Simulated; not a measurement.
# FeO3Ba, r2SCAN +U: a self-consistent calculation at fixed positions

Program: an electronic-structure code (development build), plane waves with its own PAW datasets. The cell is strained, with displaced atoms. It was generated, and needn't be a real material.

## Input

Lengths are in Å, energies in eV and positions fractional. Keys for the starting density, mixing and convergence are left out.

```yaml
crystal:
  lattice:
    - [4.034184, -0.083487, 0.197939]
    - [-0.083487, 4.111668, -0.0521]
    - [0.197939, -0.0521, 4.034778]
  atoms:
    - { symbol: Fe, position: [0.493393, 0.469836, 0.49913] }
    - { symbol: O, position: [0.534235, 0.504974, 0.034811] }
    - { symbol: O, position: [0.999549, 0.549796, 0.476215] }
    - { symbol: O, position: [0.493311, 0.02196, 0.509016] }
    - { symbol: Ba, position: [0.003544, 0.024303, 0.023747] }
kpoints:
  mp_grid: { grid: [5, 5, 5], shift: [0.5, 0.0, 0.5] }
magnetization:
  spin_polarized: true
scf:
  occupations: { method: fermi_dirac, width: 0.0401 }
hamiltonian:
  pseudopotentials: { kind: paw }
  xc: r2scan
  hubbard:
    projectors: all-electron-ortho-atomic
    sites: [{ species: Fe, l: d, u_eff: 2.05 }]
    double_counting: amf
basis:
  ecutwfc: 500
```

## Result

- Free energy: -12158.6514 eV per cell, -2431.7303 eV per atom (its zero depends on the PAW datasets)
- Energy extrapolated to zero smearing: -12158.6492 eV per cell
- Valence electrons: 44
- k-points at the start of the run: 63
- Spin: collinear
- Total spin moment of the cell: about 4.0 μB

Electrons near each atom are the smooth valence density's integral over a sphere (radii in Å: Fe 1.40, O 0.95, Ba 1.40). The spheres may overlap, only waves up to 11 Å⁻¹ are summed, and the values aren't ionic charges. The spin moments are the program's own, from other spheres that don't overlap.

| Atom | Electrons | Spin moment, μB |
|---|---|---|
| Fe 1 | 15.93 | 3.17 |
| O 2 | 5.64 | 0.13 |
| O 3 | 5.62 | 0.09 |
| O 4 | 5.65 | 0.18 |
| Ba 5 | 7.41 | 0.01 |

Eigenvalues of the Hubbard occupation matrices (spin up; spin down):

- Fe 1 3d: 0.83 0.86 0.99 0.99 1.00; 0.18 0.22 0.23 0.32 0.32

Long-wave Fourier components of the smooth valence density, as its integral over the cell times exp(-iG·r), in electrons:

| h k l | d, Å | Re | Im |
|---|---|---|---|
| 0 1 0 | 4.108 | -12.3 | -2.22 |
| 0 0 1 | 4.019 | -12.7 | -2.49 |
| 1 0 0 | 4.017 | -12.4 | 0.27 |
| 1 0 1 | 2.990 | 10.4 | 1.11 |
| 1 -1 0 | 2.930 | 9.87 | -4.24 |
| 0 1 -1 | 2.906 | 9.17 | -0.43 |
| 0 1 1 | 2.841 | 9.34 | 2.45 |
| 1 1 0 | 2.818 | 9.19 | 2.65 |
| 1 0 -1 | 2.713 | 9.08 | 1.72 |
| 1 -1 1 | 2.472 | 3.30 | 2.08 |
| 1 1 1 | 2.366 | 3.13 | -5.74 |
| 1 -1 -1 | 2.276 | 2.89 | 3.48 |
| 1 1 -1 | 2.252 | 2.77 | -3.92 |
| 0 2 0 | 2.054 | 17.6 | -0.03 |

This state isn't known to be the ground state.
